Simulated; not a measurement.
# Ru2La6, r2SCAN: a self-consistent calculation at fixed positions

Program: an electronic-structure code (development build), plane waves with its own PAW datasets. The cell is a known structure type with other elements put in, at an estimated volume. It was generated, and needn't be a real material.

## Input

Lengths are in Å, energies in eV and positions fractional. Keys for the starting density, mixing and convergence are left out.

```yaml
crystal:
  lattice:
    - [0.0, -3.746825, 5.502296]
    - [3.056788, -2.166722, -5.502296]
    - [4.191664, 2.166722, 5.502296]
  atoms:
    - { symbol: Ru, position: [0.0, 0.0, 0.0] }
    - { symbol: Ru, position: [0.5, 0.5, 0.5] }
    - { symbol: La, position: [0.4, 0.9, 0.75] }
    - { symbol: La, position: [0.1, 0.25, 0.75] }
    - { symbol: La, position: [0.75, 0.6, 0.75] }
    - { symbol: La, position: [0.6, 0.1, 0.25] }
    - { symbol: La, position: [0.9, 0.75, 0.25] }
    - { symbol: La, position: [0.25, 0.4, 0.25] }
kpoints:
  mp_grid: { grid: [3, 3, 3], shift: [0.0, 0.0, 0.5] }
magnetization:
  spin_polarized: false
scf:
  occupations: { method: fermi_dirac, width: 0.0287 }
  lower_state_search: "off"
hamiltonian:
  pseudopotentials: { kind: paw }
  xc: r2scan
basis:
  ecutwfc: 500
```

## Result

- Free energy: -49369.5114 eV per cell, -6171.1889 eV per atom (its zero depends on the PAW datasets)
- Energy extrapolated to zero smearing: -49369.4888 eV per cell
- Valence electrons: 98
- k-points at the start of the run: 6
- Spin: not polarised

Electrons near each atom are the smooth valence density's integral over a sphere (radii in Å: Ru 1.40, La 1.40). The spheres may overlap, only waves up to 11 Å⁻¹ are summed, and the values aren't ionic charges.

| Atom | Electrons |
|---|---|
| Ru 1 | 15.81 |
| Ru 2 | 15.81 |
| La 3 | 8.44 |
| La 4 | 8.44 |
| La 5 | 8.44 |
| La 6 | 8.44 |
| La 7 | 8.44 |
| La 8 | 8.44 |

Long-wave Fourier components of the smooth valence density, as its integral over the cell times exp(-iG·r), in electrons:

| h k l | d, Å | Re | Im |
|---|---|---|---|
| 1 0 1 | 4.888 | 29.0 | 0.00 |
| 0 1 -1 | 4.888 | 29.0 | 0.00 |
| 1 -1 0 | 4.888 | 29.0 | 0.00 |
| 1 0 -1 | 3.600 | 20.8 | 0.00 |
| 1 -1 2 | 3.600 | 20.8 | 0.00 |
| 0 1 1 | 3.600 | 20.8 | 0.00 |
| 1 1 0 | 3.328 | 7.67 | 0.00 |
| 2 -1 1 | 3.328 | 7.67 | 0.00 |
| 1 -2 1 | 3.328 | 7.67 | 0.00 |
| 0 0 2 | 3.073 | -4.77 | 0.00 |
| 1 -2 2 | 2.927 | 19.7 | 0.00 |
| 2 -1 0 | 2.927 | 19.7 | 0.00 |
| 2 -1 2 | 2.927 | -19.7 | 0.00 |
| 1 1 1 | 2.927 | 19.7 | 0.00 |

This state isn't known to be the ground state.
